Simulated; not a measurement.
# CaZrO3, a composed functional +U: a self-consistent calculation at fixed positions

Program: an electronic-structure code (development build), plane waves with its own PAW datasets. The cell is strained, with displaced atoms. It was generated, and needn't be a real material.

## Input

Lengths are in Å, energies in eV and positions fractional. Keys for the starting density, mixing and convergence are left out.

```yaml
crystal:
  lattice:
    - [3.981375, 0.000343, 0.00107]
    - [0.000343, 3.985291, -0.00178]
    - [0.00107, -0.00178, 3.982979]
  atoms:
    - { symbol: Ca, position: [0.002463, 0.995434, 0.049866] }
    - { symbol: Zr, position: [0.481815, 0.520364, 0.505008] }
    - { symbol: O, position: [0.519486, 0.549858, 0.983673] }
    - { symbol: O, position: [0.030335, 0.458756, 0.55879] }
    - { symbol: O, position: [0.514137, 0.001876, 0.540486] }
kpoints:
  mp_grid: { grid: [5, 5, 5], shift: [0.0, 0.0, 0.0] }
magnetization:
  spin_polarized: false
scf:
  occupations: { method: fermi_dirac }
  lower_state_search: "off"
hamiltonian:
  pseudopotentials: { kind: paw }
  xc: { exchange: { rpbe: 0.45, pbe: 0.55 }, correlation: lda }
  hubbard:
    projectors: all-electron-ortho-atomic
    sites: [{ species: Zr, l: d, u_eff: 5.82 }]
basis:
  ecutwfc: 420
```

## Result

- Free energy: -7801.8497 eV per cell, -1560.3699 eV per atom (its zero depends on the PAW datasets)
- Energy extrapolated to zero smearing: -7801.8497 eV per cell
- Valence electrons: 40
- k-points at the start of the run: 63
- Spin: not polarised

Electrons near each atom are the smooth valence density's integral over a sphere (radii in Å: Ca 1.40, Zr 1.40, O 0.95). The spheres may overlap, only waves up to 11 Å⁻¹ are summed, and the values aren't ionic charges.

| Atom | Electrons |
|---|---|
| Ca 1 | 8.33 |
| Zr 2 | 11.17 |
| O 3 | 5.90 |
| O 4 | 5.92 |
| O 5 | 5.90 |

Eigenvalues of the Hubbard occupation matrices (for one spin):

- Zr 2 4d: 0.16 0.18 0.19 0.29 0.30

Long-wave Fourier components of the smooth valence density, as the integral over the cell of the density times exp(-iG·r), in electrons:

| h k l | d, Å | Re | Im |
|---|---|---|---|
| 0 1 0 | 3.985 | -5.59 | 1.39 |
| 0 0 1 | 3.983 | -5.92 | 1.94 |
| 1 0 0 | 3.981 | -6.11 | -0.85 |
| 0 1 -1 | 2.818 | 5.65 | 4.62 |
| 1 1 0 | 2.817 | 5.93 | -1.75 |
| 1 0 1 | 2.817 | 6.45 | -0.27 |
| 1 -1 0 | 2.816 | 6.56 | 4.24 |
| 0 1 1 | 2.816 | 6.28 | -0.72 |
| 1 0 -1 | 2.815 | 6.15 | 3.29 |
| 1 -1 1 | 2.301 | 9.60 | -5.27 |
| 1 1 -1 | 2.300 | 10.2 | 1.56 |
| 1 1 1 | 2.300 | 10.5 | -4.71 |
| 1 -1 -1 | 2.299 | 11.2 | 0.70 |
| 0 2 0 | 1.993 | 15.0 | -0.96 |

This state isn't known to be the ground state.
